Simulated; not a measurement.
# O8Se2Cu4, a composed functional: a self-consistent calculation at fixed positions

Program: an electronic-structure code (development build), plane waves with its own PAW datasets. The cell is a known structure type with other elements put in, at an estimated volume. It was generated, and needn't be a real material.

## Input

Lengths are in Å, energies in eV and positions fractional. Keys for the starting density, mixing and convergence are left out.

```yaml
crystal:
  lattice:
    - [-2.85654031, 4.90308874, 0.0]
    - [2.85654031, 0.0, 6.13492481]
    - [2.85654031, 4.90308874, 0.0]
  atoms:
    - { symbol: O, position: [0.8047, 0.1066, 0.2561] }
    - { symbol: O, position: [0.3019, 0.1066, 0.1373] }
    - { symbol: O, position: [0.1373, 0.3934, 0.3019] }
    - { symbol: O, position: [0.2561, 0.3934, 0.8047] }
    - { symbol: O, position: [0.1953, 0.8934, 0.7439] }
    - { symbol: O, position: [0.6981, 0.8934, 0.8627] }
    - { symbol: O, position: [0.8627, 0.6066, 0.6981] }
    - { symbol: O, position: [0.7439, 0.6066, 0.1953] }
    - { symbol: Se, position: [0.125, 0.25, 0.125] }
    - { symbol: Se, position: [0.875, 0.75, 0.875] }
    - { symbol: Cu, position: [0.4475, 0.25, 0.4475] }
    - { symbol: Cu, position: [0.8025, 0.25, 0.8025] }
    - { symbol: Cu, position: [0.5525, 0.75, 0.5525] }
    - { symbol: Cu, position: [0.1975, 0.75, 0.1975] }
kpoints:
  mp_grid: { grid: [4, 3, 4], shift: [0.5, 0.0, 0.5] }
magnetization:
  spin_polarized: false
scf:
  occupations: { method: fermi_dirac, width: 0.0223 }
  lower_state_search: "off"
hamiltonian:
  pseudopotentials: { kind: paw }
  xc:
    exchange: { pbe: { weight: 1.0, kappa: 0.55, mu: 0.236 } }
    correlation: { pbe: { weight: 1.0, beta: 0.0548 } }
basis:
  ecutwfc: 420
```

## Result

- Free energy: -41993.6685 eV per cell, -2999.5477 eV per atom (its zero depends on the PAW datasets)
- Energy extrapolated to zero smearing: -41993.6672 eV per cell
- Valence electrons: 156
- k-points at the start of the run: 16
- Spin: not polarised

Electrons near each atom are the smooth valence density's integral over a sphere (radii in Å: O 0.95, Se 1.40, Cu 1.40). The spheres may overlap, only waves up to 11 Å⁻¹ are summed, and the values aren't ionic charges.

| Atom | Electrons |
|---|---|
| O 1 | 5.92 |
| O 2 | 5.92 |
| O 3 | 5.92 |
| O 4 | 5.92 |
| O 5 | 5.92 |
| O 6 | 5.92 |
| O 7 | 5.92 |
| O 8 | 5.92 |
| Se 9 | 20.01 |
| Se 10 | 20.01 |
| Cu 11 | 18.09 |
| Cu 12 | 18.09 |
| Cu 13 | 18.09 |
| Cu 14 | 18.09 |

Long-wave Fourier components of the smooth valence density, as its integral over the cell times exp(-iG·r), in electrons:

| h k l | d, Å | Re | Im |
|---|---|---|---|
| 0 0 1 | 4.580 | 4.08 | 0.00 |
| 0 1 1 | 4.580 | -4.08 | 0.00 |
| 1 0 0 | 4.580 | 4.08 | 0.00 |
| 1 -1 0 | 4.580 | 4.08 | 0.00 |
| 1 1 1 | 3.830 | 5.87 | 0.00 |
| 1 -1 1 | 3.830 | -5.87 | 0.00 |
| 0 1 -1 | 3.149 | 11.1 | 0.00 |
| 0 2 1 | 3.149 | -11.1 | 0.00 |
| 1 1 0 | 3.149 | -11.1 | 0.00 |
| 1 -2 0 | 3.149 | -11.1 | 0.00 |
| 0 2 0 | 3.067 | -72.1 | 0.00 |
| 1 1 2 | 2.764 | -58.8 | 0.00 |
| 1 0 2 | 2.764 | -58.8 | 0.00 |
| 2 0 1 | 2.764 | -58.8 | 0.00 |

This state isn't known to be the ground state.
